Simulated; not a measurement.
# Rb, r2SCAN: a self-consistent calculation at fixed positions

Program: an electronic-structure code (development build), plane waves with its own PAW datasets. The cell is a known structure type with other elements put in, at an estimated volume. It was generated, and needn't be a real material.

## Input

Lengths are in Å, energies in eV and positions fractional. Keys for the starting density, mixing and convergence are left out.

```yaml
crystal:
  lattice:
    - [-2.397357, 2.397357, 1.973865]
    - [2.397357, -2.397357, 1.973865]
    - [2.397357, 2.397357, -1.973865]
  atoms:
    - { symbol: Rb, position: [0.0, 0.0, 0.0] }
kpoints:
  mp_grid: { grid: [6, 6, 5], shift: [0.0, 0.0, 0.0] }
magnetization:
  spin_polarized: false
scf:
  occupations: { method: fermi_dirac }
  lower_state_search: "off"
hamiltonian:
  pseudopotentials: { kind: paw }
  xc: r2scan
basis:
  ecutwfc: 500
```

## Result

- Free energy: -3277.3775 eV per cell, -3277.3775 eV per atom (its zero depends on the PAW datasets)
- Energy extrapolated to zero smearing: -3277.3562 eV per cell
- Valence electrons: 9
- k-points at the start of the run: 55
- Spin: not polarised

Electrons near each atom are the smooth valence density's integral over a sphere (radii in Å: Rb 1.40). The spheres may overlap, only waves up to 11 Å⁻¹ are summed, and the values aren't ionic charges.

| Atom | Electrons |
|---|---|
| Rb 1 | 7.49 |

Long-wave Fourier components of the smooth valence density, as its integral over the cell times exp(-iG·r), in electrons:

| h k l | d, Å | Re | Im |
|---|---|---|---|
| 0 0 1 | 3.390 | 4.70 | 0.00 |
| 1 -1 0 | 3.390 | 4.69 | 0.00 |
| 1 0 0 | 3.048 | 4.23 | 0.00 |
| 1 0 -1 | 3.048 | 4.23 | 0.00 |
| 0 1 0 | 3.048 | 4.23 | 0.00 |
| 0 1 -1 | 3.048 | 4.23 | 0.00 |
| 1 -1 1 | 2.397 | 2.93 | 0.00 |
| 1 -1 -1 | 2.397 | 2.93 | 0.00 |
| 1 1 -1 | 1.974 | 1.77 | 0.00 |
| 1 0 -2 | 1.884 | 1.51 | 0.00 |
| 2 -1 -1 | 1.884 | 1.52 | 0.00 |
| 0 1 1 | 1.884 | 1.52 | 0.00 |
| 0 1 -2 | 1.884 | 1.51 | 0.00 |
| 1 0 1 | 1.884 | 1.52 | 0.00 |

This state isn't known to be the ground state.
